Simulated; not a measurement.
# Sn10Pt6, r2SCAN: a self-consistent calculation at fixed positions

Program: an electronic-structure code (development build), plane waves with its own PAW datasets. The cell is a known structure type with other elements put in, at an estimated volume. It was generated, and needn't be a real material.

## Input

Lengths are in Å, energies in eV and positions fractional. Keys for the starting density, mixing and convergence are left out.

```yaml
crystal:
  lattice:
    - [4.920744, 3.968596, 0.0]
    - [4.920744, -3.968596, 0.0]
    - [0.0, 0.0, -10.103062]
  atoms:
    - { symbol: Sn, position: [0.5429, 0.4571, 0.75] }
    - { symbol: Sn, position: [0.4571, 0.5429, 0.25] }
    - { symbol: Sn, position: [0.1864, 0.8136, 0.44645] }
    - { symbol: Sn, position: [0.8136, 0.1864, 0.94645] }
    - { symbol: Sn, position: [0.8136, 0.1864, 0.55355] }
    - { symbol: Sn, position: [0.1864, 0.8136, 0.05355] }
    - { symbol: Pt, position: [0.1479, 0.8521, 0.75] }
    - { symbol: Pt, position: [0.8521, 0.1479, 0.25] }
    - { symbol: Pt, position: [0.70256, 0.70256, 0.0] }
    - { symbol: Pt, position: [0.29744, 0.29744, 0.5] }
    - { symbol: Pt, position: [0.29744, 0.29744, 0.0] }
    - { symbol: Pt, position: [0.70256, 0.70256, 0.5] }
    - { symbol: Sn, position: [0.59224, 0.0103, 0.75] }
    - { symbol: Sn, position: [0.40776, 0.9897, 0.25] }
    - { symbol: Sn, position: [0.0103, 0.59224, 0.25] }
    - { symbol: Sn, position: [0.9897, 0.40776, 0.75] }
kpoints:
  mp_grid: { grid: [3, 3, 2], shift: [0.0, 0.0, 0.0] }
magnetization:
  spin_polarized: false
scf:
  occupations: { method: fermi_dirac }
  lower_state_search: "off"
hamiltonian:
  pseudopotentials: { kind: paw }
  xc: r2scan
basis:
  ecutwfc: 500
```

## Result

- Free energy: -135597.9220 eV per cell, -8474.8701 eV per atom (its zero depends on the PAW datasets)
- Energy extrapolated to zero smearing: -135597.7446 eV per cell
- Valence electrons: 248
- k-points at the start of the run: 8
- Spin: not polarised

Electrons near each atom are the smooth valence density's integral over a sphere (radii in Å: Sn 1.40, Pt 1.40). The spheres may overlap, only waves up to 11 Å⁻¹ are summed, and the values aren't ionic charges.

| Atom | Electrons |
|---|---|
| Sn 1 | 12.24 |
| Sn 2 | 12.24 |
| Sn 3 | 12.18 |
| Sn 4 | 12.18 |
| Sn 5 | 12.18 |
| Sn 6 | 12.18 |
| Pt 7 | 16.70 |
| Pt 8 | 16.70 |
| Pt 9 | 16.72 |
| Pt 10 | 16.72 |
| Pt 11 | 16.72 |
| Pt 12 | 16.72 |
| Sn 13 | 12.20 |
| Sn 14 | 12.20 |
| Sn 15 | 12.20 |
| Sn 16 | 12.20 |

Long-wave Fourier components of the smooth valence density, as its integral over the cell times exp(-iG·r), in electrons:

| h k l | d, Å | Re | Im |
|---|---|---|---|
| 0 1 0 | 6.178 | -0.28 | 0.00 |
| 1 0 0 | 6.178 | -0.28 | 0.00 |
| 1 0 1 | 5.271 | -9.39 | 0.00 |
| 1 0 -1 | 5.271 | 9.39 | 0.00 |
| 0 1 1 | 5.271 | 9.39 | 0.00 |
| 0 1 -1 | 5.271 | -9.39 | 0.00 |
| 0 0 2 | 5.051 | -2.12 | 0.00 |
| 1 1 0 | 4.921 | 11.5 | 0.00 |
| 1 -1 0 | 3.969 | 0.81 | 0.00 |
| 1 0 2 | 3.911 | -3.84 | 0.00 |
| 1 0 -2 | 3.911 | -3.84 | 0.00 |
| 0 1 2 | 3.911 | -3.84 | 0.00 |
| 0 1 -2 | 3.911 | -3.84 | 0.00 |
| 1 -1 1 | 3.694 | 6.73 | 0.00 |

This state isn't known to be the ground state.
